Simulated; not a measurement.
# Sc4Hg4, r2SCAN: a self-consistent calculation at fixed positions

Program: an electronic-structure code (development build), plane waves with its own PAW datasets. The cell is strained, with displaced atoms. It was generated, and needn't be a real material.

## Input

Lengths are in Å, energies in eV and positions fractional. Keys for the starting density, mixing and convergence are left out.

```yaml
crystal:
  lattice:
    - [3.562159, 3.582976, -3.456015]
    - [-3.631148, 3.566262, 3.370312]
    - [3.412543, -0.077346, 3.229054]
  atoms:
    - { symbol: Sc, position: [0.259461, 0.270798, 0.517417] }
    - { symbol: Sc, position: [0.727625, 0.755955, 0.524458] }
    - { symbol: Sc, position: [0.499717, 0.98369, 0.047996] }
    - { symbol: Sc, position: [0.986451, 0.467417, 0.96656] }
    - { symbol: Hg, position: [0.988394, 0.993649, 0.010269] }
    - { symbol: Hg, position: [0.522748, 0.485605, 0.067934] }
    - { symbol: Hg, position: [0.730774, 0.271729, 0.497409] }
    - { symbol: Hg, position: [0.221824, 0.80497, 0.446521] }
kpoints:
  mp_grid: { grid: [3, 3, 4], shift: [0.0, 0.0, 0.5] }
magnetization:
  spin_polarized: false
scf:
  occupations: { method: gaussian, width: 0.0129 }
  lower_state_search: "off"
hamiltonian:
  pseudopotentials: { kind: paw }
  xc: r2scan
basis:
  ecutwfc: 500
```

## Result

- Free energy: -63876.2887 eV per cell, -7984.5361 eV per atom (its zero depends on the PAW datasets)
- Energy extrapolated to zero smearing: -63876.2881 eV per cell
- Valence electrons: 124
- k-points at the start of the run: 18
- Spin: not polarised

Electrons near each atom are the smooth valence density's integral over a sphere (radii in Å: Sc 1.40, Hg 1.40). The spheres may overlap, only waves up to 11 Å⁻¹ are summed, and the values aren't ionic charges.

| Atom | Electrons |
|---|---|
| Sc 1 | 9.50 |
| Sc 2 | 9.50 |
| Sc 3 | 9.56 |
| Sc 4 | 9.47 |
| Hg 5 | 18.78 |
| Hg 6 | 18.84 |
| Hg 7 | 18.84 |
| Hg 8 | 18.82 |

Long-wave Fourier components of the smooth valence density, as its integral over the cell times exp(-iG·r), in electrons:

| h k l | d, Å | Re | Im |
|---|---|---|---|
| 1 0 0 | 5.808 | -0.76 | 4.59 |
| 0 1 0 | 5.782 | 2.89 | -2.60 |
| 1 -1 0 | 4.951 | 2.26 | -11.8 |
| 0 0 1 | 4.690 | -1.01 | -12.0 |
| 0 1 -1 | 3.749 | -4.73 | 0.42 |
| 1 0 1 | 3.659 | -1.72 | 10.5 |
| 1 0 -1 | 3.639 | 6.29 | -5.00 |
| 1 1 0 | 3.573 | 28.4 | -3.97 |
| 0 1 1 | 3.544 | 3.20 | -0.19 |
| 1 -1 1 | 3.500 | 20.2 | 7.66 |
| 1 -1 -1 | 3.317 | 27.1 | 7.10 |
| 2 -1 0 | 3.002 | -4.56 | 3.17 |
| 1 -2 0 | 2.991 | -4.20 | -0.29 |
| 2 0 0 | 2.904 | 0.66 | -8.55 |

This state isn't known to be the ground state.
